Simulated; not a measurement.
# Sb3Y, PBE: a self-consistent calculation at fixed positions

Program: an electronic-structure code (development build), plane waves with its own PAW datasets. The cell is a known structure type with other elements put in, then strained and with its atoms displaced. It was generated, and needn't be a real material.

## Input

Lengths are in Å, energies in eV and positions fractional. Keys for the starting density, mixing and convergence are left out.

```yaml
crystal:
  lattice:
    - [4.830801, 0.006639, -0.005102]
    - [0.006639, 4.826837, 0.003805]
    - [-0.005102, 0.003805, 4.844957]
  atoms:
    - { symbol: Sb, position: [0.000309, 0.491225, 0.472902] }
    - { symbol: Sb, position: [0.502233, 0.027733, 0.551074] }
    - { symbol: Sb, position: [0.506829, 0.471014, 0.985455] }
    - { symbol: "Y", position: [0.040822, 0.046567, 0.974495] }
kpoints:
  mp_grid: { grid: [4, 4, 4], shift: [0.0, 0.5, 0.5] }
magnetization:
  spin_polarized: false
scf:
  occupations: { method: fermi_dirac }
  lower_state_search: "off"
hamiltonian:
  pseudopotentials: { kind: paw }
  xc: pbe
basis:
  ecutwfc: 420
```

## Result

- Free energy: -23303.3086 eV per cell, -5825.8271 eV per atom (its zero depends on the PAW datasets)
- Energy extrapolated to zero smearing: -23303.2668 eV per cell
- Valence electrons: 56
- k-points at the start of the run: 32
- Spin: not polarised

Electrons near each atom are the smooth valence density's integral over a sphere (radii in Å: Sb 1.40, Y 1.40). The spheres may overlap, only waves up to 11 Å⁻¹ are summed, and the values aren't ionic charges.

| Atom | Electrons |
|---|---|
| Sb 1 | 13.02 |
| Sb 2 | 13.05 |
| Sb 3 | 13.05 |
| Y 4 | 8.84 |

Long-wave Fourier components of the smooth valence density, as its integral over the cell times exp(-iG·r), in electrons:

| h k l | d, Å | Re | Im |
|---|---|---|---|
| 0 0 1 | 4.845 | -3.45 | 4.10 |
| 1 0 0 | 4.831 | -4.29 | -1.37 |
| 0 1 0 | 4.827 | -4.37 | -7.18 |
| 1 0 -1 | 3.425 | -4.68 | 3.48 |
| 0 1 1 | 3.422 | -2.69 | 3.38 |
| 1 1 0 | 3.419 | -4.73 | -0.53 |
| 1 0 1 | 3.417 | -4.32 | -5.90 |
| 0 1 -1 | 3.417 | -4.44 | -6.16 |
| 1 -1 0 | 3.410 | -4.00 | -2.93 |
| 1 1 -1 | 2.794 | 28.4 | -2.63 |
| 1 1 1 | 2.793 | 27.9 | -2.15 |
| 1 -1 -1 | 2.792 | 28.1 | -1.21 |
| 1 -1 1 | 2.785 | 29.3 | -0.54 |
| 0 0 2 | 2.422 | 23.5 | 0.65 |

This state isn't known to be the ground state.
